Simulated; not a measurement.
# ICu2Mn, PBE: a self-consistent calculation at fixed positions

Program: an electronic-structure code (development build), plane waves with its own PAW datasets. The cell is a known structure type with other elements put in, then strained and with its atoms displaced. It was generated, and needn't be a real material.

## Input

Lengths are in Å, energies in eV and positions fractional. Keys for the starting density, mixing and convergence are left out.

```yaml
crystal:
  lattice:
    - [0.062303, 3.358126, 3.287693]
    - [3.507746, -0.031907, 3.381902]
    - [3.49811, 3.4427, -0.022271]
  atoms:
    - { symbol: I, position: [0.948895, 0.048433, 0.996571] }
    - { symbol: Cu, position: [0.266171, 0.260382, 0.215222] }
    - { symbol: Cu, position: [0.759157, 0.77335, 0.747662] }
    - { symbol: Mn, position: [0.519726, 0.516327, 0.483005] }
kpoints:
  mp_grid: { grid: [5, 5, 5], shift: [0.0, 0.0, 0.5] }
magnetization:
  spin_polarized: false
scf:
  occupations: { method: methfessel_paxton, width: 0.1303 }
  lower_state_search: "off"
hamiltonian:
  pseudopotentials: { kind: paw }
  xc: pbe
basis:
  ecutwfc: 420
```

## Result

- Free energy: -24656.5478 eV per cell, -6164.1369 eV per atom (its zero depends on the PAW datasets)
- Energy extrapolated to zero smearing: -24656.5446 eV per cell
- Valence electrons: 70
- k-points at the start of the run: 63
- Spin: not polarised

Electrons near each atom are the smooth valence density's integral over a sphere (radii in Å: I 1.40, Cu 1.40, Mn 1.40). The spheres may overlap, only waves up to 11 Å⁻¹ are summed, and the values aren't ionic charges.

| Atom | Electrons |
|---|---|
| I 1 | 14.97 |
| Cu 2 | 18.27 |
| Cu 3 | 18.24 |
| Mn 4 | 13.88 |

Long-wave Fourier components of the smooth valence density, as its integral over the cell times exp(-iG·r), in electrons:

| h k l | d, Å | Re | Im |
|---|---|---|---|
| 0 1 0 | 3.991 | 1.09 | -2.59 |
| 0 0 1 | 3.975 | 3.60 | -0.63 |
| 1 1 1 | 3.938 | -3.54 | 2.17 |
| 1 0 0 | 3.844 | -1.01 | 5.31 |
| 0 1 1 | 3.471 | -8.57 | -3.41 |
| 1 0 1 | 3.414 | -8.99 | 2.39 |
| 1 1 0 | 3.344 | -8.26 | 3.32 |
| 1 1 2 | 2.454 | 42.8 | 1.59 |
| 1 2 1 | 2.434 | 42.0 | -8.62 |
| 0 1 -1 | 2.432 | 41.9 | -10.2 |
| 1 -1 0 | 2.415 | 41.4 | 5.22 |
| 1 0 -1 | 2.383 | 41.3 | -4.66 |
| 2 1 1 | 2.349 | 40.9 | -3.12 |
| 1 2 2 | 2.098 | 4.99 | -1.12 |

This state isn't known to be the ground state.
